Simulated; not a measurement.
# Nd5Co2Si6, RPBE: a self-consistent calculation at fixed positions

Program: an electronic-structure code (development build), plane waves with its own PAW datasets. The cell is disordered. It was generated, and needn't be a real material.

## Input

Lengths are in Å, energies in eV and positions fractional. Keys for the starting density, mixing and convergence are left out.

```yaml
crystal:
  lattice:
    - [6.053213, 0.714369, 0.358752]
    - [-1.250198, 6.893978, 1.006578]
    - [-0.731781, 1.328029, 6.532672]
  atoms:
    - { symbol: Nd, position: [0.24218, 0.032129, 0.174677] }
    - { symbol: Nd, position: [0.980457, 0.480877, 0.354159] }
    - { symbol: Co, position: [0.563733, 0.388995, 0.566564] }
    - { symbol: Co, position: [0.681974, 0.181983, 0.208808] }
    - { symbol: Si, position: [0.756967, 0.659314, 0.967031] }
    - { symbol: Si, position: [0.666643, 0.830482, 0.176336] }
    - { symbol: Si, position: [0.774699, 0.115389, 0.907355] }
    - { symbol: Si, position: [0.073423, 0.127131, 0.717759] }
    - { symbol: Si, position: [0.334823, 0.691757, 0.109509] }
    - { symbol: Si, position: [0.404348, 0.373472, 0.250145] }
    - { symbol: Nd, position: [0.870544, 0.860655, 0.539313] }
    - { symbol: Nd, position: [0.077752, 0.453434, 0.854233] }
    - { symbol: Nd, position: [0.383535, 0.876484, 0.681744] }
kpoints:
  mp_grid: { grid: [3, 3, 3], shift: [0.5, 0.0, 0.5] }
magnetization:
  spin_polarized: false
scf:
  occupations: { method: methfessel_paxton, width: 0.0403 }
  lower_state_search: "off"
hamiltonian:
  pseudopotentials: { kind: paw }
  xc: rpbe
basis:
  ecutwfc: 420
```

## Result

- Free energy: -50790.8409 eV per cell, -3906.9878 eV per atom (its zero depends on the PAW datasets)
- Energy extrapolated to zero smearing: -50790.8402 eV per cell
- Valence electrons: 128
- k-points at the start of the run: 14
- Spin: not polarised

Electrons near each atom are the smooth valence density's integral over a sphere (radii in Å: Nd 1.40, Co 1.39, Si 1.40). The spheres may overlap, only waves up to 11 Å⁻¹ are summed, and the values aren't ionic charges.

| Atom | Electrons |
|---|---|
| Nd 1 | 11.73 |
| Nd 2 | 11.70 |
| Co 3 | 16.22 |
| Co 4 | 16.69 |
| Si 5 | 3.46 |
| Si 6 | 3.82 |
| Si 7 | 3.60 |
| Si 8 | 3.60 |
| Si 9 | 3.82 |
| Si 10 | 3.68 |
| Nd 11 | 11.81 |
| Nd 12 | 11.76 |
| Nd 13 | 11.72 |

Long-wave Fourier components of the smooth valence density, as its integral over the cell times exp(-iG·r), in electrons:

| h k l | d, Å | Re | Im |
|---|---|---|---|
| 0 1 0 | 6.622 | -0.07 | -12.9 |
| 0 0 1 | 6.280 | -12.4 | -8.25 |
| 1 0 0 | 6.097 | -1.89 | 8.74 |
| 0 1 1 | 5.649 | -7.47 | -10.9 |
| 1 -1 0 | 4.592 | -17.4 | -11.3 |
| 1 0 -1 | 4.396 | -3.59 | -10.2 |
| 1 1 0 | 4.386 | 2.79 | 5.39 |
| 1 0 1 | 4.353 | 14.7 | -9.79 |
| 1 -1 -1 | 4.247 | -5.32 | 4.08 |
| 1 1 1 | 4.048 | -2.39 | -9.28 |
| 0 1 -1 | 3.923 | 20.6 | 4.75 |
| 0 2 1 | 3.473 | -26.4 | -24.2 |
| 1 -1 1 | 3.331 | -16.4 | 22.7 |
| 0 1 2 | 3.323 | -13.9 | -10.9 |

This state isn't known to be the ground state.
